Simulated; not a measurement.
# Cr6Si2, PBE: a self-consistent calculation at fixed positions

Program: an electronic-structure code (development build), plane waves with its own PAW datasets. The cell is disordered. It was generated, and needn't be a real material.

## Input

Lengths are in Å, energies in eV and positions fractional. Keys for the starting density, mixing and convergence are left out.

```yaml
crystal:
  lattice:
    - [4.298417, 0.079839, 0.085959]
    - [-0.535657, 4.786014, 0.491283]
    - [0.56383, -1.119686, 5.02749]
  atoms:
    - { symbol: Cr, position: [0.299964, 0.548101, 0.448895] }
    - { symbol: Cr, position: [0.145359, 0.674679, 0.922751] }
    - { symbol: Cr, position: [0.370856, 0.165362, 0.956137] }
    - { symbol: Cr, position: [0.90937, 0.22128, 0.730592] }
    - { symbol: Cr, position: [0.342527, 0.045953, 0.409338] }
    - { symbol: Cr, position: [0.870154, 0.235916, 0.238355] }
    - { symbol: Si, position: [0.628989, 0.780051, 0.077246] }
    - { symbol: Si, position: [0.77762, 0.820117, 0.461632] }
kpoints:
  mp_grid: { grid: [4, 4, 4], shift: [0.0, 0.5, 0.5] }
magnetization:
  spin_polarized: false
scf:
  occupations: { method: fermi_dirac }
  lower_state_search: "off"
hamiltonian:
  pseudopotentials: { kind: paw }
  xc: pbe
basis:
  ecutwfc: 420
```

## Result

- Free energy: -21534.5587 eV per cell, -2691.8198 eV per atom (its zero depends on the PAW datasets)
- Energy extrapolated to zero smearing: -21534.4055 eV per cell
- Valence electrons: 92
- k-points at the start of the run: 32
- Spin: not polarised

Electrons near each atom are the smooth valence density's integral over a sphere (radii in Å: Cr 1.40, Si 1.40). The spheres may overlap, only waves up to 11 Å⁻¹ are summed, and the values aren't ionic charges.

| Atom | Electrons |
|---|---|
| Cr 1 | 13.75 |
| Cr 2 | 13.67 |
| Cr 3 | 13.70 |
| Cr 4 | 13.75 |
| Cr 5 | 14.09 |
| Cr 6 | 13.77 |
| Si 7 | 4.14 |
| Si 8 | 4.05 |

Long-wave Fourier components of the smooth valence density, as the integral over the cell of the density times exp(-iG·r), in electrons:

| h k l | d, Å | Re | Im |
|---|---|---|---|
| 0 0 1 | 5.106 | -0.14 | -3.33 |
| 0 1 0 | 4.788 | 5.36 | -18.2 |
| 1 0 0 | 4.255 | 5.55 | -19.4 |
| 0 1 -1 | 3.717 | 2.89 | 2.16 |
| 1 0 1 | 3.469 | 5.76 | 8.62 |
| 1 -1 0 | 3.307 | -18.1 | 7.36 |
| 0 1 1 | 3.304 | -0.32 | -2.70 |
| 1 0 -1 | 3.099 | 3.90 | -5.09 |
| 1 1 0 | 3.067 | 4.99 | -0.48 |
| 1 -1 1 | 3.019 | -3.80 | -11.7 |
| 1 1 1 | 2.638 | -8.20 | 7.33 |
| 1 1 -1 | 2.621 | -0.20 | 5.37 |
| 1 -1 -1 | 2.583 | -3.50 | -10.7 |
| 0 0 2 | 2.553 | 6.52 | 20.3 |

This state isn't known to be the ground state. Spin polarisation was switched off, and a magnetic state may lie much lower.
